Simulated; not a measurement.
# Li2Te6, r2SCAN: a self-consistent calculation at fixed positions

Program: an electronic-structure code (development build), plane waves with its own PAW datasets. The cell is a known structure type with other elements put in, then strained and with its atoms displaced. It was generated, and needn't be a real material.

## Input

Lengths are in Å, energies in eV and positions fractional. Keys for the starting density, mixing and convergence are left out.

```yaml
crystal:
  lattice:
    - [3.418753, 6.065365, 0.014085]
    - [-3.510847, 6.118535, 0.018298]
    - [-3.483929, 2.074008, 6.281819]
  atoms:
    - { symbol: Li, position: [0.507372, 0.992129, 0.501874] }
    - { symbol: Li, position: [0.98818, 0.008306, 0.979606] }
    - { symbol: Te, position: [0.242102, 0.120243, 0.766492] }
    - { symbol: Te, position: [0.650532, 0.451779, 0.770243] }
    - { symbol: Te, position: [0.857563, 0.86508, 0.771697] }
    - { symbol: Te, position: [0.760531, 0.875619, 0.260929] }
    - { symbol: Te, position: [0.387304, 0.509511, 0.246037] }
    - { symbol: Te, position: [0.119477, 0.131451, 0.23933] }
kpoints:
  mp_grid: { grid: [3, 4, 3], shift: [0.5, 0.5, 0.0] }
magnetization:
  spin_polarized: false
scf:
  occupations: { method: fermi_dirac }
  lower_state_search: "off"
hamiltonian:
  pseudopotentials: { kind: paw }
  xc: r2scan
basis:
  ecutwfc: 500
```

## Result

- Free energy: -42376.6914 eV per cell, -5297.0864 eV per atom (its zero depends on the PAW datasets)
- Energy extrapolated to zero smearing: -42376.5389 eV per cell
- Valence electrons: 102
- k-points at the start of the run: 18
- Spin: not polarised

Electrons near each atom are the smooth valence density's integral over a sphere (radii in Å: Li 1.40, Te 1.40). The spheres may overlap, only waves up to 11 Å⁻¹ are summed, and the values aren't ionic charges.

| Atom | Electrons |
|---|---|
| Li 1 | 2.88 |
| Li 2 | 3.26 |
| Te 3 | 13.88 |
| Te 4 | 13.90 |
| Te 5 | 13.89 |
| Te 6 | 13.88 |
| Te 7 | 13.86 |
| Te 8 | 13.85 |

Long-wave Fourier components of the smooth valence density, as the integral over the cell of the density times exp(-iG·r), in electrons:

| h k l | d, Å | Re | Im |
|---|---|---|---|
| 0 0 1 | 6.274 | 5.40 | 0.10 |
| 1 1 0 | 5.786 | 1.60 | -0.16 |
| 0 1 1 | 5.777 | 3.80 | -0.66 |
| 1 0 0 | 5.705 | 1.75 | 3.76 |
| 1 1 1 | 5.126 | 15.2 | -3.32 |
| 0 1 0 | 5.088 | 15.4 | -2.67 |
| 1 0 -1 | 5.046 | 17.1 | -1.23 |
| 0 1 2 | 3.724 | -6.65 | 4.38 |
| 1 1 -1 | 3.714 | -3.09 | 0.14 |
| 1 0 1 | 3.702 | -5.49 | 0.64 |
| 1 2 1 | 3.527 | -19.6 | -1.47 |
| 2 1 0 | 3.481 | -31.0 | -2.15 |
| 1 -1 -1 | 3.465 | -24.5 | 2.23 |
| 1 1 2 | 3.210 | -2.79 | -0.28 |

This state isn't known to be the ground state.
